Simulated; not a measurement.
# Gd3Al7Ag2, PBE: a self-consistent calculation at fixed positions

Program: an electronic-structure code (development build), plane waves with its own PAW datasets. The cell is strained, with displaced atoms. It was generated, and needn't be a real material.

## Input

Lengths are in Å, energies in eV and positions fractional. Keys for the starting density, mixing and convergence are left out.

```yaml
crystal:
  lattice:
    - [2.755981, 4.666379, -0.109966]
    - [-2.724078, 4.64796, -0.125936]
    - [0.014594, -3.319932, 8.632256]
  atoms:
    - { symbol: Gd, position: [0.00078, 0.998349, 0.006367], spin: 7.0 }
    - { symbol: Gd, position: [0.134749, 0.145326, 0.42307], spin: 7.0 }
    - { symbol: Gd, position: [0.853774, 0.851485, 0.574914], spin: 7.0 }
    - { symbol: Al, position: [0.595096, 0.073269, 0.251273] }
    - { symbol: Al, position: [0.584893, 0.590264, 0.252172] }
    - { symbol: Al, position: [0.07734, 0.594606, 0.251286] }
    - { symbol: Al, position: [0.422448, 0.921106, 0.752582] }
    - { symbol: Al, position: [0.923222, 0.40631, 0.7479] }
    - { symbol: Al, position: [0.414317, 0.408601, 0.750837] }
    - { symbol: Al, position: [0.513858, 0.491157, 0.500635] }
    - { symbol: Ag, position: [0.340835, 0.339224, 0.009545] }
    - { symbol: Ag, position: [0.666206, 0.661057, 0.992468] }
kpoints:
  mp_grid: { grid: [4, 4, 2], shift: [0.5, 0.0, 0.0] }
magnetization:
  spin_polarized: true
scf:
  occupations: { method: fermi_dirac, width: 0.0165 }
  lower_state_search: "off"
hamiltonian:
  pseudopotentials: { kind: paw }
  xc: pbe
basis:
  ecutwfc: 420
```

## Result

- Free energy: -46945.0915 eV per cell, -3912.0910 eV per atom (its zero depends on the PAW datasets)
- Energy extrapolated to zero smearing: -46945.0884 eV per cell
- Valence electrons: 113
- k-points at the start of the run: 16
- Spin: collinear
- Total spin moment of the cell: about 21.6 μB

Electrons near each atom are the smooth valence density's integral over a sphere (radii in Å: Gd 1.40, Al 1.40, Ag 1.40). The spheres may overlap, only waves up to 11 Å⁻¹ are summed, and the values aren't ionic charges. The spin moments are the program's own, from other spheres that don't overlap.

| Atom | Electrons | Spin moment, μB |
|---|---|---|
| Gd 1 | 15.71 | 7.01 |
| Gd 2 | 15.90 | 7.07 |
| Gd 3 | 15.89 | 7.08 |
| Al 4 | 2.34 | -0.02 |
| Al 5 | 2.36 | -0.02 |
| Al 6 | 2.32 | -0.02 |
| Al 7 | 2.32 | -0.01 |
| Al 8 | 2.32 | -0.01 |
| Al 9 | 2.33 | -0.02 |
| Al 10 | 2.32 | -0.03 |
| Ag 11 | 18.35 | -0.01 |
| Ag 12 | 18.35 | -0.01 |

Long-wave Fourier components of the smooth valence density, as its integral over the cell times exp(-iG·r), in electrons:

| h k l | d, Å | Re | Im |
|---|---|---|---|
| 0 0 1 | 8.545 | 20.3 | -1.07 |
| 1 0 0 | 4.641 | 10.8 | 1.23 |
| 1 1 -1 | 4.619 | 12.2 | 1.81 |
| 0 1 0 | 4.605 | 9.80 | 0.29 |
| 1 0 -1 | 4.473 | -7.18 | 0.46 |
| 0 1 -1 | 4.464 | -6.56 | 0.71 |
| 1 1 0 | 4.304 | -6.75 | 0.13 |
| 0 0 2 | 4.273 | 52.1 | -1.16 |
| 1 1 -2 | 3.859 | -24.2 | 0.36 |
| 1 0 1 | 3.772 | -24.5 | -1.27 |
| 0 1 1 | 3.740 | -24.1 | -0.56 |
| 0 1 -2 | 3.522 | -7.10 | 0.82 |
| 1 0 -2 | 3.515 | -5.82 | 0.92 |
| 1 1 1 | 3.362 | -4.38 | -0.40 |

This state isn't known to be the ground state.
